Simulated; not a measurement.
# As4Nd2Ni4, PBE: a self-consistent calculation at fixed positions

Program: an electronic-structure code (development build), plane waves with its own PAW datasets. The cell is strained, with displaced atoms. It was generated, and needn't be a real material.

## Input

Lengths are in Å, energies in eV and positions fractional. Keys for the starting density, mixing and convergence are left out.

```yaml
crystal:
  lattice:
    - [4.01408, 0.036946, 0.006644]
    - [0.036946, 3.970112, 0.153005]
    - [0.016187, 0.372777, 9.684902]
  atoms:
    - { symbol: As, position: [0.728238, 0.24439, 0.507893] }
    - { symbol: As, position: [0.240167, 0.763284, 0.500966] }
    - { symbol: As, position: [0.224805, 0.259157, 0.878413] }
    - { symbol: As, position: [0.754351, 0.772763, 0.112975] }
    - { symbol: Nd, position: [0.236653, 0.266925, 0.242046] }
    - { symbol: Nd, position: [0.750283, 0.749382, 0.75314] }
    - { symbol: Ni, position: [0.732621, 0.265224, 0.005934] }
    - { symbol: Ni, position: [0.261924, 0.749326, 0.010586] }
    - { symbol: Ni, position: [0.267013, 0.227166, 0.611915] }
    - { symbol: Ni, position: [0.778403, 0.744817, 0.370567] }
kpoints:
  mp_grid: { grid: [5, 5, 2], shift: [0.0, 0.0, 0.0] }
magnetization:
  spin_polarized: false
scf:
  occupations: { method: fermi_dirac }
  lower_state_search: "off"
hamiltonian:
  pseudopotentials: { kind: paw }
  xc: pbe
basis:
  ecutwfc: 420
```

## Result

- Free energy: -57448.9253 eV per cell, -5744.8925 eV per atom (its zero depends on the PAW datasets)
- Energy extrapolated to zero smearing: -57448.3318 eV per cell
- Valence electrons: 160
- k-points at the start of the run: 26
- Spin: not polarised

Electrons near each atom are the smooth valence density's integral over a sphere (radii in Å: As 1.40, Nd 1.40, Ni 1.38). The spheres may overlap, only waves up to 11 Å⁻¹ are summed, and the values aren't ionic charges.

| Atom | Electrons |
|---|---|
| As 1 | 14.63 |
| As 2 | 14.58 |
| As 3 | 14.45 |
| As 4 | 14.77 |
| Nd 5 | 11.64 |
| Nd 6 | 11.64 |
| Ni 7 | 18.21 |
| Ni 8 | 18.17 |
| Ni 9 | 18.42 |
| Ni 10 | 18.07 |

Long-wave Fourier components of the smooth valence density, as its integral over the cell times exp(-iG·r), in electrons:

| h k l | d, Å | Re | Im |
|---|---|---|---|
| 0 0 1 | 9.663 | 3.07 | -1.83 |
| 0 0 2 | 4.832 | 41.0 | -5.01 |
| 1 0 0 | 4.014 | 0.35 | -0.12 |
| 0 1 0 | 3.961 | 1.58 | 0.13 |
| 0 1 1 | 3.768 | 16.6 | 2.33 |
| 1 0 1 | 3.709 | 17.1 | -0.98 |
| 1 0 -1 | 3.704 | -18.9 | 4.09 |
| 0 1 -1 | 3.570 | -23.4 | 0.02 |
| 0 0 3 | 3.221 | 10.8 | -0.75 |
| 0 1 2 | 3.186 | -6.96 | -6.43 |
| 1 0 2 | 3.091 | -12.0 | 3.56 |
| 1 0 -2 | 3.084 | 3.65 | -7.65 |
| 0 1 -2 | 2.954 | 9.13 | 2.26 |
| 1 1 0 | 2.845 | -11.9 | 2.96 |

This state isn't known to be the ground state.
